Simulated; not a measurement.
# S4Nb2Sn2, a composed functional: a self-consistent calculation at fixed positions

Program: an electronic-structure code (development build), plane waves with its own PAW datasets. The cell is strained, with displaced atoms. It was generated, and needn't be a real material.

## Input

Lengths are in Å, energies in eV and positions fractional. Keys for the starting density, mixing and convergence are left out.

```yaml
crystal:
  lattice:
    - [3.365251, -0.00409, -0.002122]
    - [-1.686168, 2.884166, 0.008906]
    - [-0.011089, 0.047339, 17.479109]
  atoms:
    - { symbol: S, position: [0.958606, 0.901752, 0.152016] }
    - { symbol: S, position: [0.018668, 0.956695, 0.670529] }
    - { symbol: S, position: [0.026207, 0.055466, 0.351158] }
    - { symbol: S, position: [0.093985, 0.033963, 0.849899] }
    - { symbol: Nb, position: [0.326214, 0.656639, 0.250056] }
    - { symbol: Nb, position: [0.614932, 0.350087, 0.741158] }
    - { symbol: Sn, position: [0.004394, 0.997681, 0.009197] }
    - { symbol: Sn, position: [0.091033, 0.078722, 0.498942] }
kpoints:
  mp_grid: { grid: [6, 6, 1], shift: [0.5, 0.5, 0.0] }
magnetization:
  spin_polarized: false
scf:
  occupations: { method: fermi_dirac }
  lower_state_search: "off"
hamiltonian:
  pseudopotentials: { kind: paw }
  xc:
    exchange: { pbe: { weight: 1.0, kappa: 0.556, mu: 0.2616 } }
    correlation: pbe
basis:
  ecutwfc: 420
```

## Result

- Free energy: -24871.3679 eV per cell, -3108.9210 eV per atom (its zero depends on the PAW datasets)
- Energy extrapolated to zero smearing: -24871.3146 eV per cell
- Valence electrons: 78
- k-points at the start of the run: 18
- Spin: not polarised

Electrons near each atom are the smooth valence density's integral over a sphere (radii in Å: S 1.32, Nb 1.40, Sn 1.40). The spheres may overlap, only waves up to 11 Å⁻¹ are summed, and the values aren't ionic charges.

| Atom | Electrons |
|---|---|
| S 1 | 5.46 |
| S 2 | 5.91 |
| S 3 | 5.39 |
| S 4 | 5.29 |
| Nb 5 | 11.26 |
| Nb 6 | 11.80 |
| Sn 7 | 12.16 |
| Sn 8 | 12.13 |

Long-wave Fourier components of the smooth valence density, as the integral over the cell of the density times exp(-iG·r), in electrons:

| h k l | d, Å | Re | Im |
|---|---|---|---|
| 0 0 1 | 17.479 | -0.18 | -0.51 |
| 0 0 2 | 8.739 | -6.01 | -1.92 |
| 0 0 3 | 5.826 | 1.69 | -3.87 |
| 0 0 4 | 4.370 | 27.4 | 1.46 |
| 0 0 5 | 3.496 | -4.23 | -2.48 |
| 0 0 6 | 2.913 | 11.5 | -6.73 |
| 1 -1 0 | 2.909 | 21.3 | -4.10 |
| 1 0 0 | 2.903 | 15.9 | -7.36 |
| 0 1 0 | 2.882 | 16.3 | -2.75 |
| 1 -1 -1 | 2.872 | -13.0 | -2.25 |
| 1 -1 1 | 2.868 | 13.4 | 1.91 |
| 1 0 1 | 2.865 | -6.91 | 1.27 |
| 1 0 -1 | 2.863 | 9.80 | 6.09 |
| 0 1 1 | 2.846 | 11.9 | 4.57 |

This state isn't known to be the ground state.
